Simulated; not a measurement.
# Ag2Li4Pb2, a composed functional: a self-consistent calculation at fixed positions

Program: an electronic-structure code (development build), plane waves with its own PAW datasets. The cell is strained, with displaced atoms. It was generated, and needn't be a real material.

## Input

Lengths are in Å, energies in eV and positions fractional. Keys for the starting density, mixing and convergence are left out.

```yaml
crystal:
  lattice:
    - [-3.396195, 6.739601, 3.075674]
    - [3.27004, -0.210066, 3.369651]
    - [3.212412, 3.354128, -0.152439]
  atoms:
    - { symbol: Ag, position: [0.369481, 0.109463, 0.756555] }
    - { symbol: Ag, position: [0.857023, 0.617082, 0.776945] }
    - { symbol: Li, position: [0.133672, 0.362969, 0.25404] }
    - { symbol: Li, position: [0.641545, 0.866671, 0.246732] }
    - { symbol: Pb, position: [0.011795, 0.993406, 0.009225] }
    - { symbol: Pb, position: [0.506865, 0.521625, 0.965996] }
    - { symbol: Li, position: [0.25213, 0.749315, 0.508561] }
    - { symbol: Li, position: [0.740566, 0.245227, 0.501452] }
kpoints:
  mp_grid: { grid: [3, 4, 5], shift: [0.0, 0.0, 0.0] }
magnetization:
  spin_polarized: false
scf:
  occupations: { method: gaussian, width: 0.0113 }
  lower_state_search: "off"
hamiltonian:
  pseudopotentials: { kind: paw }
  xc: { exchange: r2scan, correlation: pbe }
basis:
  ecutwfc: 500
```

## Result

- Free energy: -39867.7039 eV per cell, -4983.4630 eV per atom (its zero depends on the PAW datasets)
- Energy extrapolated to zero smearing: -39867.7038 eV per cell
- Valence electrons: 78
- k-points at the start of the run: 31
- Spin: not polarised

Electrons near each atom are the smooth valence density's integral over a sphere (radii in Å: Ag 1.40, Li 1.40, Pb 1.40). The spheres may overlap, only waves up to 11 Å⁻¹ are summed, and the values aren't ionic charges.

| Atom | Electrons |
|---|---|
| Ag 1 | 18.13 |
| Ag 2 | 18.12 |
| Li 3 | 2.65 |
| Li 4 | 2.66 |
| Pb 5 | 12.14 |
| Pb 6 | 12.16 |
| Li 7 | 2.57 |
| Li 8 | 2.58 |

Long-wave Fourier components of the smooth valence density, as the integral over the cell of the density times exp(-iG·r), in electrons:

| h k l | d, Å | Re | Im |
|---|---|---|---|
| 1 0 0 | 7.608 | -1.16 | 0.60 |
| 0 1 0 | 4.158 | 0.65 | 2.26 |
| 1 0 1 | 4.144 | 0.88 | -2.46 |
| 1 -1 0 | 4.024 | 15.6 | -25.9 |
| 0 0 1 | 3.933 | 17.7 | 26.8 |
| 0 1 1 | 3.898 | -1.88 | 1.05 |
| 2 0 0 | 3.804 | 9.35 | 22.4 |
| 1 1 1 | 3.708 | 15.4 | -25.2 |
| 2 0 1 | 3.403 | -10.7 | -1.13 |
| 1 1 0 | 3.363 | -10.4 | -5.59 |
| 1 -1 -1 | 3.271 | -10.1 | -3.50 |
| 2 -1 0 | 3.158 | 1.77 | 0.28 |
| 1 0 -1 | 3.077 | 1.72 | 4.16 |
| 2 1 1 | 2.959 | 0.05 | -1.22 |

This state isn't known to be the ground state.
